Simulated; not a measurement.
# BiAgCs2Br5Cl, PBE: a self-consistent calculation at fixed positions

Program: an electronic-structure code (development build), plane waves with its own PAW datasets. The cell is a crystal's, with a point defect. It was generated, and needn't be a real material.

## Input

Lengths are in Å, energies in eV and positions fractional. Keys for the starting density, mixing and convergence are left out.

```yaml
crystal:
  lattice:
    - [0.023618, 5.46924, 5.366873]
    - [5.666073, -0.037907, 5.428398]
    - [5.705453, 5.570145, -0.077288]
  atoms:
    - { symbol: Bi, position: [0.984731, 0.994968, 0.001894] }
    - { symbol: Ag, position: [0.501608, 0.494809, 0.504708] }
    - { symbol: Cs, position: [0.235401, 0.253313, 0.260081] }
    - { symbol: Cs, position: [0.767311, 0.737297, 0.744075] }
    - { symbol: Br, position: [0.250248, 0.721169, 0.258736] }
    - { symbol: Br, position: [0.249762, 0.75434, 0.748102] }
    - { symbol: Br, position: [0.739325, 0.256979, 0.737544] }
    - { symbol: Cl, position: [0.751106, 0.233807, 0.250742] }
    - { symbol: Br, position: [0.227969, 0.252, 0.766191] }
    - { symbol: Br, position: [0.742437, 0.768499, 0.237512] }
kpoints:
  mp_grid: { grid: [3, 3, 3], shift: [0.0, 0.5, 0.0] }
magnetization:
  spin_polarized: false
scf:
  occupations: { method: fermi_dirac }
  lower_state_search: "off"
hamiltonian:
  pseudopotentials: { kind: paw }
  xc: pbe
basis:
  ecutwfc: 420
```

## Result

- Free energy: -46335.1867 eV per cell, -4633.5187 eV per atom (its zero depends on the PAW datasets)
- Energy extrapolated to zero smearing: -46335.1865 eV per cell
- Valence electrons: 94
- k-points at the start of the run: 14
- Spin: not polarised

Electrons near each atom are the smooth valence density's integral over a sphere (radii in Å: Bi 1.40, Ag 1.40, Cs 1.40, Br 1.40, Cl 1.28). The spheres may overlap, only waves up to 11 Å⁻¹ are summed, and the values aren't ionic charges.

| Atom | Electrons |
|---|---|
| Bi 1 | 12.71 |
| Ag 2 | 17.92 |
| Cs 3 | 6.68 |
| Cs 4 | 6.68 |
| Br 5 | 6.09 |
| Br 6 | 6.10 |
| Br 7 | 6.12 |
| Cl 8 | 6.18 |
| Br 9 | 6.12 |
| Br 10 | 6.17 |

Long-wave Fourier components of the smooth valence density, as its integral over the cell times exp(-iG·r), in electrons:

| h k l | d, Å | Re | Im |
|---|---|---|---|
| 0 0 1 | 6.490 | -5.10 | 0.09 |
| 0 1 0 | 6.430 | -5.21 | -0.59 |
| 1 1 1 | 6.367 | -3.83 | 1.24 |
| 1 0 0 | 6.332 | -3.14 | 1.61 |
| 0 1 1 | 5.674 | 26.7 | -0.35 |
| 1 0 1 | 5.537 | 27.3 | 1.01 |
| 1 1 0 | 5.435 | 27.1 | 2.80 |
| 1 1 2 | 3.985 | 24.8 | -1.00 |
| 1 -1 0 | 3.941 | 24.5 | 1.68 |
| 1 0 -1 | 3.930 | 24.6 | 0.73 |
| 0 1 -1 | 3.929 | 25.9 | 2.04 |
| 1 2 1 | 3.920 | 24.4 | 3.33 |
| 2 1 1 | 3.831 | 25.2 | 0.00 |
| 0 1 2 | 3.421 | -3.38 | 0.95 |

This state isn't known to be the ground state.
